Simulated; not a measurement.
# Sb5Mg5Cu5, a composed functional: a self-consistent calculation at fixed positions

Program: an electronic-structure code (development build), plane waves with its own PAW datasets. The cell is a slab in vacuum. It was generated, and needn't be a real material.

## Input

Lengths are in Å, energies in eV and positions fractional. Keys for the starting density, mixing and convergence are left out.

```yaml
crystal:
  lattice:
    - [6.357348, 0.0, 0.0]
    - [-0.052231, 4.459366, 0.0]
    - [0.0, 0.0, 26.07287441]
  atoms:
    - { symbol: Sb, position: [0.242413, 0.754848, 0.32600932] }
    - { symbol: Sb, position: [0.739544, 0.243019, 0.41228235] }
    - { symbol: Sb, position: [0.234234, 0.752536, 0.50253414] }
    - { symbol: Sb, position: [0.722116, 0.217004, 0.58789711] }
    - { symbol: Sb, position: [0.224543, 0.721046, 0.67392179] }
    - { symbol: Mg, position: [0.741025, 0.741589, 0.32876757] }
    - { symbol: Mg, position: [0.242778, 0.231358, 0.41201699] }
    - { symbol: Mg, position: [0.73375, 0.736555, 0.49722346] }
    - { symbol: Mg, position: [0.242636, 0.238197, 0.58691561] }
    - { symbol: Mg, position: [0.719626, 0.730689, 0.67352545] }
    - { symbol: Cu, position: [0.485403, 0.228085, 0.32609607] }
    - { symbol: Cu, position: [0.999153, 0.759491, 0.413502] }
    - { symbol: Cu, position: [0.489886, 0.239953, 0.5014931] }
    - { symbol: Cu, position: [0.996748, 0.733349, 0.5865856] }
    - { symbol: Cu, position: [0.468903, 0.199583, 0.67399068] }
kpoints:
  mp_grid: { grid: [3, 4, 1], shift: [0.0, 0.0, 0.0] }
magnetization:
  spin_polarized: false
scf:
  occupations: { method: fermi_dirac }
  lower_state_search: "off"
hamiltonian:
  pseudopotentials: { kind: paw }
  xc: { exchange: { slater: 0.56, b88: 0.44 }, correlation: lda }
efield:
  axis: 3
  dipole_correction: true
  amplitude: 0.225
basis:
  ecutwfc: 420
```

## Result

- Free energy: -74790.0536 eV per cell, -4986.0036 eV per atom (its zero depends on the PAW datasets)
- Energy extrapolated to zero smearing: -74789.9889 eV per cell
- Valence electrons: 220
- k-points at the start of the run: 7
- Spin: not polarised

Electrons near each atom are the smooth valence density's integral over a sphere (radii in Å: Sb 1.40, Mg 1.40, Cu 1.40). The spheres may overlap, only waves up to 11 Å⁻¹ are summed, and the values aren't ionic charges.

| Atom | Electrons |
|---|---|
| Sb 1 | 13.14 |
| Sb 2 | 13.17 |
| Sb 3 | 13.21 |
| Sb 4 | 13.15 |
| Sb 5 | 13.13 |
| Mg 6 | 8.80 |
| Mg 7 | 8.87 |
| Mg 8 | 8.86 |
| Mg 9 | 8.90 |
| Mg 10 | 8.77 |
| Cu 11 | 18.44 |
| Cu 12 | 18.56 |
| Cu 13 | 18.57 |
| Cu 14 | 18.55 |
| Cu 15 | 18.44 |

Long-wave Fourier components of the smooth valence density, as its integral over the cell times exp(-iG·r), in electrons:

| h k l | d, Å | Re | Im |
|---|---|---|---|
| 0 0 1 | 26.073 | -159 | 0.21 |
| 0 0 2 | 13.036 | 32.9 | -0.27 |
| 0 0 3 | 8.691 | 46.9 | 0.35 |
| 0 0 4 | 6.518 | -34.0 | -0.80 |
| 1 0 0 | 6.357 | -18.7 | -10.4 |
| 1 0 1 | 6.176 | 6.63 | 3.65 |
| 1 0 -1 | 6.176 | 3.01 | 4.42 |
| 1 0 2 | 5.714 | 15.6 | 7.55 |
| 1 0 -2 | 5.714 | 20.0 | 5.46 |
| 0 0 5 | 5.215 | -19.2 | 1.57 |
| 1 0 3 | 5.131 | -13.4 | -8.46 |
| 1 0 -3 | 5.131 | -15.6 | -4.97 |
| 1 0 4 | 4.551 | -23.1 | -3.68 |
| 1 0 -4 | 4.551 | -23.2 | -7.56 |

This state isn't known to be the ground state.
